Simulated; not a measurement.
# Cu4O8Ga4, PBE +U: a self-consistent calculation at fixed positions

Program: an electronic-structure code (development build), plane waves with its own PAW datasets. The cell matches entry 1531589 of the Crystallography Open Database, at 0.981 times its volume per atom.

## Input

Lengths are in Å, energies in eV and positions fractional. Keys for the starting density, mixing and convergence are left out.

```yaml
crystal:
  lattice:
    - [1.49582893, 2.59084923, 0.0]
    - [-1.49582893, 2.59084923, 11.36740562]
    - [2.99165785, 0.0, 11.36740562]
  atoms:
    - { symbol: Cu, position: [0.375, 0.2917, 0.9583] }
    - { symbol: Cu, position: [0.875, 0.7917, 0.4583] }
    - { symbol: Cu, position: [0.12495, 0.20835, 0.54165] }
    - { symbol: Cu, position: [0.62495, 0.70835, 0.04165] }
    - { symbol: O, position: [0.4559, 0.2108, 0.8774] }
    - { symbol: O, position: [0.9559, 0.7108, 0.3774] }
    - { symbol: O, position: [0.20585, 0.12745, 0.46075] }
    - { symbol: O, position: [0.70585, 0.62745, 0.96075] }
    - { symbol: O, position: [0.2941, 0.3726, 0.0392] }
    - { symbol: O, position: [0.7941, 0.8726, 0.5392] }
    - { symbol: O, position: [0.04415, 0.28925, 0.62255] }
    - { symbol: O, position: [0.54415, 0.78925, 0.12255] }
    - { symbol: Ga, position: [0.0, 0.0, 0.0] }
    - { symbol: Ga, position: [0.5, 0.5, 0.5] }
    - { symbol: Ga, position: [0.25, 0.75, 0.75] }
    - { symbol: Ga, position: [0.75, 0.25, 0.25] }
kpoints:
  mp_grid: { grid: [6, 4, 4], shift: [0.5, 0.5, 0.5] }
magnetization:
  spin_polarized: true
scf:
  occupations: { method: fermi_dirac }
hamiltonian:
  pseudopotentials: { kind: paw }
  xc: pbe
  hubbard:
    projectors: all-electron-ortho-atomic
    sites: [{ species: Cu, l: d, u_eff: 1.7 }]
basis:
  ecutwfc: 420
```

## Result

- Free energy: -46172.2916 eV per cell, -2885.7682 eV per atom (its zero depends on the PAW datasets)
- Energy extrapolated to zero smearing: -46172.2914 eV per cell
- Valence electrons: 176
- k-points at the start of the run: 48
- Spin: collinear, with every site's spin moment under 0.01 μB

Electrons near each atom are the smooth valence density's integral over a sphere (radii in Å: Cu 1.40, O 0.95, Ga 1.40). The spheres may overlap, only waves up to 11 Å⁻¹ are summed, and the values aren't ionic charges.

| Atom | Electrons |
|---|---|
| Cu 1 | 18.97 |
| Cu 2 | 18.97 |
| Cu 3 | 18.97 |
| Cu 4 | 18.97 |
| O 5 | 5.76 |
| O 6 | 5.76 |
| O 7 | 5.76 |
| O 8 | 5.76 |
| O 9 | 5.76 |
| O 10 | 5.76 |
| O 11 | 5.76 |
| O 12 | 5.76 |
| Ga 13 | 12.83 |
| Ga 14 | 12.83 |
| Ga 15 | 12.83 |
| Ga 16 | 12.83 |

Long-wave Fourier components of the smooth valence density, as the integral over the cell of the density times exp(-iG·r), in electrons:

| h k l | d, Å | Re | Im |
|---|---|---|---|
| 0 2 2 | 5.684 | -4.42 | 0.00 |
| 0 4 4 | 2.842 | 71.3 | 0.00 |
| 1 0 1 | 2.591 | -9.93 | -0.01 |
| 0 1 -1 | 2.591 | -9.93 | 0.01 |
| 1 1 0 | 2.591 | -9.91 | 0.00 |
| 1 -1 0 | 2.526 | 60.5 | 0.02 |
| 1 1 2 | 2.526 | -60.5 | -0.01 |
| 0 2 0 | 2.526 | -60.5 | 0.02 |
| 0 0 2 | 2.526 | 60.5 | 0.02 |
| 1 0 -1 | 2.526 | -60.5 | 0.00 |
| 1 2 1 | 2.526 | 60.5 | 0.00 |
| 1 -2 -1 | 2.357 | 50.4 | 0.00 |
| 1 2 3 | 2.357 | 50.4 | 0.01 |
| 0 3 1 | 2.357 | 50.4 | -0.01 |

This state isn't known to be the ground state.
